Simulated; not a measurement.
# O2S2La2Cu2, PBE: a self-consistent calculation at fixed positions

Program: an electronic-structure code (development build), plane waves with its own PAW datasets. The cell is strained, with displaced atoms. It was generated, and needn't be a real material.

## Input

Lengths are in Å, energies in eV and positions fractional. Keys for the starting density, mixing and convergence are left out.

```yaml
crystal:
  lattice:
    - [3.954328, 0.020677, 0.021765]
    - [0.020677, 4.034043, 0.035953]
    - [0.046388, 0.076629, 8.429982]
  atoms:
    - { symbol: O, position: [0.25778, 0.730145, 0.98758] }
    - { symbol: O, position: [0.737064, 0.270997, 0.98646] }
    - { symbol: S, position: [0.250525, 0.225481, 0.666856] }
    - { symbol: S, position: [0.745328, 0.730731, 0.333216] }
    - { symbol: La, position: [0.257737, 0.265005, 0.155514] }
    - { symbol: La, position: [0.771461, 0.76913, 0.848273] }
    - { symbol: Cu, position: [0.253439, 0.755694, 0.486767] }
    - { symbol: Cu, position: [0.717179, 0.265101, 0.502713] }
kpoints:
  mp_grid: { grid: [5, 5, 2], shift: [0.0, 0.5, 0.5] }
magnetization:
  spin_polarized: false
scf:
  occupations: { method: fermi_dirac }
  lower_state_search: "off"
hamiltonian:
  pseudopotentials: { kind: paw }
  xc: pbe
basis:
  ecutwfc: 420
```

## Result

- Free energy: -28700.5111 eV per cell, -3587.5639 eV per atom (its zero depends on the PAW datasets)
- Energy extrapolated to zero smearing: -28700.5111 eV per cell
- Valence electrons: 84
- k-points at the start of the run: 25
- Spin: not polarised

Electrons near each atom are the smooth valence density's integral over a sphere (radii in Å: O 0.95, S 1.32, La 1.40, Cu 1.40). The spheres may overlap, only waves up to 11 Å⁻¹ are summed, and the values aren't ionic charges.

| Atom | Electrons |
|---|---|
| O 1 | 5.72 |
| O 2 | 5.71 |
| S 3 | 5.42 |
| S 4 | 5.46 |
| La 5 | 8.25 |
| La 6 | 8.39 |
| Cu 7 | 18.57 |
| Cu 8 | 18.59 |

Long-wave Fourier components of the smooth valence density, as the integral over the cell of the density times exp(-iG·r), in electrons:

| h k l | d, Å | Re | Im |
|---|---|---|---|
| 0 0 1 | 8.429 | -19.4 | -0.33 |
| 0 0 2 | 4.214 | 34.6 | 4.03 |
| 0 1 0 | 4.033 | -2.01 | 0.08 |
| 1 0 0 | 3.954 | -3.95 | -0.38 |
| 0 1 1 | 3.664 | -1.52 | 1.76 |
| 0 1 -1 | 3.613 | 0.81 | -1.50 |
| 1 0 1 | 3.595 | -1.04 | 1.18 |
| 1 0 -1 | 3.565 | 7.45 | -0.41 |
| 0 1 2 | 2.940 | -16.5 | 0.16 |
| 1 0 2 | 2.899 | -12.5 | 0.57 |
| 0 1 -2 | 2.888 | 12.0 | -0.11 |
| 1 0 -2 | 2.868 | 4.49 | -0.51 |
| 1 1 0 | 2.838 | 25.1 | 1.59 |
| 0 0 3 | 2.809 | -21.7 | -0.43 |

This state isn't known to be the ground state.
